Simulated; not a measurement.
# Zn2Au6Rb4, r2SCAN with spin-orbit coupling: a self-consistent calculation at fixed positions

Program: an electronic-structure code (development build), plane waves with its own PAW datasets. The cell is a known structure type with other elements put in, then strained and with its atoms displaced. It was generated, and needn't be a real material.

## Input

Lengths are in Å, energies in eV and positions fractional. Keys for the starting density, mixing and convergence are left out.

```yaml
crystal:
  lattice:
    - [5.498663, -0.003721, -0.000233]
    - [-0.004432, 6.558703, 0.002564]
    - [-0.000372, 0.00344, 8.779089]
  atoms:
    - { symbol: Zn, position: [0.25704, 0.485222, 0.58543] }
    - { symbol: Zn, position: [0.746985, 0.516771, 0.422688] }
    - { symbol: Au, position: [0.244124, 0.215891, 0.775498] }
    - { symbol: Au, position: [0.253676, 0.795784, 0.787233] }
    - { symbol: Au, position: [0.751449, 0.824196, 0.208161] }
    - { symbol: Au, position: [0.74924, 0.2268, 0.226681] }
    - { symbol: Au, position: [0.039732, 0.993885, 0.995192] }
    - { symbol: Au, position: [0.479377, 0.007257, 0.986122] }
    - { symbol: Rb, position: [0.248553, 0.002665, 0.373643] }
    - { symbol: Rb, position: [0.755579, 0.998118, 0.602448] }
    - { symbol: Rb, position: [0.245804, 0.525528, 0.145011] }
    - { symbol: Rb, position: [0.740725, 0.505505, 0.871287] }
kpoints:
  mp_grid: { grid: [4, 3, 2], shift: [0.5, 0.5, 0.0] }
magnetization:
  noncollinear: true
  spin_orbit: true
scf:
  occupations: { method: methfessel_paxton, width: 0.054 }
hamiltonian:
  pseudopotentials: { kind: paw_fr }
  xc: r2scan
basis:
  ecutwfc: 500
```

## Result

- Free energy: -98575.1778 eV per cell, -8214.5982 eV per atom (its zero depends on the PAW datasets)
- Energy extrapolated to zero smearing: -98575.1777 eV per cell
- Valence electrons: 174
- k-points at the start of the run: 12
- Spin: spinor wavefunctions, with every site's spin moment under 0.01 μB

Electrons near each atom are the smooth valence density's integral over a sphere (radii in Å: Zn 1.40, Au 1.40, Rb 1.40). The spheres may overlap, only waves up to 11 Å⁻¹ are summed, and the values aren't ionic charges.

| Atom | Electrons |
|---|---|
| Zn 1 | 11.16 |
| Zn 2 | 11.07 |
| Au 3 | 18.00 |
| Au 4 | 18.03 |
| Au 5 | 17.94 |
| Au 6 | 17.90 |
| Au 7 | 18.09 |
| Au 8 | 18.08 |
| Rb 9 | 7.51 |
| Rb 10 | 7.50 |
| Rb 11 | 7.49 |
| Rb 12 | 7.49 |

Long-wave Fourier components of the smooth valence density, as its integral over the cell times exp(-iG·r), in electrons:

| h k l | d, Å | Re | Im |
|---|---|---|---|
| 0 0 1 | 8.779 | 28.5 | 1.25 |
| 0 1 0 | 6.559 | 30.8 | -0.54 |
| 1 0 0 | 5.499 | -0.67 | -6.09 |
| 0 1 1 | 5.256 | 35.8 | 2.60 |
| 0 1 -1 | 5.252 | 35.3 | 3.52 |
| 1 0 -1 | 4.660 | -53.3 | -4.78 |
| 1 0 1 | 4.660 | 53.2 | -7.11 |
| 0 0 2 | 4.389 | -15.2 | 2.99 |
| 1 -1 0 | 4.216 | 0.99 | -4.72 |
| 1 1 0 | 4.211 | 0.63 | -3.56 |
| 1 -1 -1 | 3.802 | -8.62 | -9.01 |
| 1 -1 1 | 3.800 | 3.16 | -3.94 |
| 1 1 1 | 3.797 | 8.76 | -7.51 |
| 1 1 -1 | 3.796 | -6.64 | -1.30 |

This state isn't known to be the ground state.
